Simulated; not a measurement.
# Ag2F8Au2Si8Pt8, a composed functional: a self-consistent calculation at fixed positions

Program: an electronic-structure code (development build), plane waves with its own PAW datasets. The cell is a stack of two films. It was generated, and needn't be a real material.

## Input

Lengths are in Å, energies in eV and positions fractional. Keys for the starting density, mixing and convergence are left out.

```yaml
crystal:
  lattice:
    - [5.618815, 0.000355, -0.021491]
    - [-0.000366, -5.81054, -0.014773]
    - [-0.049055, 0.032743, 12.859541]
  atoms:
    - { symbol: Ag, position: [0.719282, 0.31786, 0.266413] }
    - { symbol: Ag, position: [0.207507, 0.835636, 0.266427] }
    - { symbol: F, position: [0.392552, 0.493985, 0.153567] }
    - { symbol: F, position: [0.543737, 0.998006, 0.139212] }
    - { symbol: F, position: [0.060073, 0.182226, 0.145135] }
    - { symbol: F, position: [0.883525, 0.658707, 0.154276] }
    - { symbol: F, position: [0.405564, 0.141415, 0.376177] }
    - { symbol: F, position: [0.550543, 0.636146, 0.364776] }
    - { symbol: F, position: [0.029071, 0.453742, 0.349224] }
    - { symbol: F, position: [0.890622, 0.004513, 0.364547] }
    - { symbol: Au, position: [0.222933, 0.304613, 0.043725] }
    - { symbol: Au, position: [0.736395, 0.819074, 0.057298] }
    - { symbol: Si, position: [0.231728, 0.402679, 0.486127] }
    - { symbol: Si, position: [0.240085, 0.415092, 0.763349] }
    - { symbol: Si, position: [0.846888, 0.238467, 0.627967] }
    - { symbol: Si, position: [0.892803, 0.258744, 0.897568] }
    - { symbol: Si, position: [0.361148, 0.938931, 0.638426] }
    - { symbol: Si, position: [0.355879, 0.944502, 0.898423] }
    - { symbol: Si, position: [0.727422, 0.756361, 0.482389] }
    - { symbol: Si, position: [0.751712, 0.730939, 0.767378] }
    - { symbol: Pt, position: [0.023774, 0.023642, 0.501088] }
    - { symbol: Pt, position: [0.055781, 0.019102, 0.764213] }
    - { symbol: Pt, position: [0.087185, 0.61358, 0.626083] }
    - { symbol: Pt, position: [0.036887, 0.65986, 0.901365] }
    - { symbol: Pt, position: [0.574733, 0.519601, 0.635225] }
    - { symbol: Pt, position: [0.572324, 0.512472, 0.90214] }
    - { symbol: Pt, position: [0.574861, 0.150786, 0.496518] }
    - { symbol: Pt, position: [0.528713, 0.160623, 0.770886] }
kpoints:
  mp_grid: { grid: [3, 3, 2], shift: [0.5, 0.0, 0.5] }
magnetization:
  spin_polarized: false
scf:
  occupations: { method: fermi_dirac }
  lower_state_search: "off"
hamiltonian:
  pseudopotentials: { kind: paw }
  xc: { exchange: r2scan, correlation: pbe }
basis:
  ecutwfc: 500
```

## Result

- Free energy: -153391.4906 eV per cell, -5478.2675 eV per atom (its zero depends on the PAW datasets)
- Energy extrapolated to zero smearing: -153391.3656 eV per cell
- Valence electrons: 308
- k-points at the start of the run: 9
- Spin: not polarised

Electrons near each atom are the smooth valence density's integral over a sphere (radii in Å: Ag 1.40, F 0.96, Au 1.40, Si 1.40, Pt 1.40). The spheres may overlap, only waves up to 11 Å⁻¹ are summed, and the values aren't ionic charges.

| Atom | Electrons |
|---|---|
| Ag 1 | 17.83 |
| Ag 2 | 17.74 |
| F 3 | 6.72 |
| F 4 | 6.81 |
| F 5 | 6.88 |
| F 6 | 6.87 |
| F 7 | 6.88 |
| F 8 | 6.70 |
| F 9 | 6.69 |
| F 10 | 6.82 |
| Au 11 | 18.34 |
| Au 12 | 18.54 |
| Si 13 | 3.46 |
| Si 14 | 4.16 |
| Si 15 | 4.28 |
| Si 16 | 3.62 |
| Si 17 | 3.79 |
| Si 18 | 3.54 |
| Si 19 | 3.60 |
| Si 20 | 3.94 |
| Pt 21 | 17.58 |
| Pt 22 | 17.53 |
| Pt 23 | 17.42 |
| Pt 24 | 17.24 |
| Pt 25 | 17.45 |
| Pt 26 | 17.21 |
| Pt 27 | 17.76 |
| Pt 28 | 17.63 |

Long-wave Fourier components of the smooth valence density, as its integral over the cell times exp(-iG·r), in electrons:

| h k l | d, Å | Re | Im |
|---|---|---|---|
| 0 0 1 | 12.859 | -2.35 | 5.36 |
| 0 0 2 | 6.430 | -7.96 | -4.55 |
| 0 1 0 | 5.811 | -0.32 | -8.89 |
| 1 0 0 | 5.619 | 3.74 | 5.44 |
| 0 1 -1 | 5.305 | -17.3 | 24.8 |
| 0 1 1 | 5.285 | -23.1 | 5.11 |
| 1 0 -1 | 5.163 | -3.37 | -0.91 |
| 1 0 1 | 5.134 | 4.48 | -4.70 |
| 0 1 -2 | 4.322 | -5.92 | -5.74 |
| 0 1 2 | 4.300 | 3.92 | 8.65 |
| 0 0 3 | 4.286 | -2.41 | 2.75 |
| 1 0 -2 | 4.247 | 4.44 | 5.12 |
| 1 0 2 | 4.215 | -1.75 | 4.88 |
| 1 -1 0 | 4.039 | 17.7 | -34.0 |

This state isn't known to be the ground state.
